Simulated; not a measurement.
# O5AsMn, PBE: a self-consistent calculation at fixed positions

Program: an electronic-structure code (development build), plane waves with its own PAW datasets. The cell is a known structure type with other elements put in, then strained and with its atoms displaced. It was generated, and needn't be a real material.

## Input

Lengths are in Å, energies in eV and positions fractional. Keys for the starting density, mixing and convergence are left out.

```yaml
crystal:
  lattice:
    - [3.349452, -0.05796, 0.038678]
    - [-0.05796, 3.341043, 0.046245]
    - [0.069783, 0.083435, 6.332926]
  atoms:
    - { symbol: O, position: [0.027188, 0.493941, 0.254083] }
    - { symbol: O, position: [0.512537, 0.011548, 0.27452] }
    - { symbol: O, position: [0.033446, 0.480719, 0.716422] }
    - { symbol: O, position: [0.501872, 0.957277, 0.733115] }
    - { symbol: O, position: [0.019623, 0.012752, 0.004077] }
    - { symbol: As, position: [0.983441, 0.040682, 0.504536] }
    - { symbol: Mn, position: [0.511479, 0.516585, 0.001367] }
kpoints:
  mp_grid: { grid: [5, 5, 3], shift: [0.5, 0.0, 0.0] }
magnetization:
  spin_polarized: false
scf:
  occupations: { method: fermi_dirac, width: 0.0504 }
  lower_state_search: "off"
hamiltonian:
  pseudopotentials: { kind: paw }
  xc: pbe
total_charge: -2
basis:
  ecutwfc: 420
```

## Result

- Free energy: -11557.4848 eV per cell, -1651.0693 eV per atom (its zero depends on the PAW datasets)
- Energy extrapolated to zero smearing: -11557.4437 eV per cell
- Valence electrons: 62
- k-points at the start of the run: 38
- Spin: not polarised

Electrons near each atom are the smooth valence density's integral over a sphere (radii in Å: O 0.95, As 1.40, Mn 1.40). The spheres may overlap, only waves up to 11 Å⁻¹ are summed, and the values aren't ionic charges.

| Atom | Electrons |
|---|---|
| O 1 | 5.58 |
| O 2 | 5.58 |
| O 3 | 5.63 |
| O 4 | 5.61 |
| O 5 | 5.53 |
| As 6 | 14.27 |
| Mn 7 | 14.22 |

Long-wave Fourier components of the smooth valence density, as its integral over the cell times exp(-iG·r), in electrons:

| h k l | d, Å | Re | Im |
|---|---|---|---|
| 0 0 1 | 6.330 | 3.07 | 0.03 |
| 1 0 0 | 3.347 | 4.17 | -0.07 |
| 0 1 0 | 3.339 | 3.97 | -1.70 |
| 0 0 2 | 3.165 | 7.72 | -2.21 |
| 1 0 1 | 2.988 | -15.2 | -0.57 |
| 0 1 1 | 2.987 | -16.6 | 3.45 |
| 1 0 -1 | 2.931 | -15.8 | -0.71 |
| 0 1 -1 | 2.920 | -14.3 | 2.92 |
| 1 -1 0 | 2.406 | 6.05 | 6.13 |
| 0 1 2 | 2.329 | 3.02 | -0.37 |
| 1 0 2 | 2.327 | 3.01 | -0.10 |
| 1 1 0 | 2.323 | 5.89 | -3.04 |
| 1 0 -2 | 2.273 | 3.56 | 3.97 |
| 0 1 -2 | 2.266 | 2.90 | -2.69 |

This state isn't known to be the ground state.
